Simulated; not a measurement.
# Os8Dy4, r2SCAN: a self-consistent calculation at fixed positions

Program: an electronic-structure code (development build), plane waves with its own PAW datasets. The cell is a slab in vacuum. It was generated, and needn't be a real material.

## Input

Lengths are in Å, energies in eV and positions fractional. Keys for the starting density, mixing and convergence are left out.

```yaml
crystal:
  lattice:
    - [5.183619, 0.0, 0.0]
    - [-0.115763, 7.639424, 0.0]
    - [0.0, 0.0, 16.933012]
  atoms:
    - { symbol: Os, position: [0.589321, 0.989533, 0.115584] }
    - { symbol: Os, position: [0.101073, 0.453352, 0.277588] }
    - { symbol: Os, position: [0.392149, 0.747728, 0.039466] }
    - { symbol: Os, position: [0.883067, 0.209329, 0.194521] }
    - { symbol: Os, position: [0.849514, 0.293746, 0.042771] }
    - { symbol: Os, position: [0.358017, 0.716071, 0.200089] }
    - { symbol: Os, position: [0.08742, 0.953766, 0.136839] }
    - { symbol: Os, position: [0.646252, 0.481984, 0.267066] }
    - { symbol: Dy, position: [0.395213, 0.366706, 0.130312] }
    - { symbol: Dy, position: [0.880739, 0.822081, 0.271887] }
    - { symbol: Dy, position: [0.948546, 0.60319, 0.126765] }
    - { symbol: Dy, position: [0.418648, 0.071754, 0.262813] }
kpoints:
  mp_grid: { grid: [4, 3, 1], shift: [0.0, 0.5, 0.0] }
magnetization:
  spin_polarized: false
scf:
  occupations: { method: fermi_dirac }
  lower_state_search: standard
hamiltonian:
  pseudopotentials: { kind: paw }
  xc: r2scan
basis:
  ecutwfc: 500
```

## Result

- Free energy: -133621.6360 eV per cell, -11135.1363 eV per atom (its zero depends on the PAW datasets)
- Energy extrapolated to zero smearing: -133621.0387 eV per cell
- Valence electrons: 208
- k-points at the start of the run: 7
- Spin: not polarised

Electrons near each atom are the smooth valence density's integral over a sphere (radii in Å: Os 1.40, Dy 1.40). The spheres may overlap, only waves up to 11 Å⁻¹ are summed, and the values aren't ionic charges.

| Atom | Electrons |
|---|---|
| Os 1 | 15.00 |
| Os 2 | 14.93 |
| Os 3 | 14.70 |
| Os 4 | 15.08 |
| Os 5 | 14.63 |
| Os 6 | 15.11 |
| Os 7 | 15.17 |
| Os 8 | 15.00 |
| Dy 9 | 18.05 |
| Dy 10 | 18.09 |
| Dy 11 | 18.22 |
| Dy 12 | 18.07 |

Long-wave Fourier components of the smooth valence density, as its integral over the cell times exp(-iG·r), in electrons:

| h k l | d, Å | Re | Im |
|---|---|---|---|
| 0 0 1 | 16.933 | 81.1 | -158 |
| 0 0 2 | 8.466 | -64.4 | -83.4 |
| 0 1 0 | 7.639 | -6.07 | 5.80 |
| 0 1 1 | 6.963 | 3.88 | 5.00 |
| 0 1 -1 | 6.963 | -4.93 | -2.27 |
| 0 1 2 | 5.672 | 0.29 | -4.81 |
| 0 1 -2 | 5.672 | -0.29 | 0.39 |
| 0 0 3 | 5.644 | -26.6 | 11.9 |
| 1 0 0 | 5.183 | 1.96 | 2.06 |
| 1 0 1 | 4.956 | -1.11 | -4.64 |
| 1 0 -1 | 4.956 | -2.97 | 2.62 |
| 0 1 3 | 4.540 | -8.01 | 2.11 |
| 0 1 -3 | 4.540 | -4.47 | 1.59 |
| 1 0 2 | 4.420 | -9.35 | -0.26 |

This state isn't known to be the ground state.
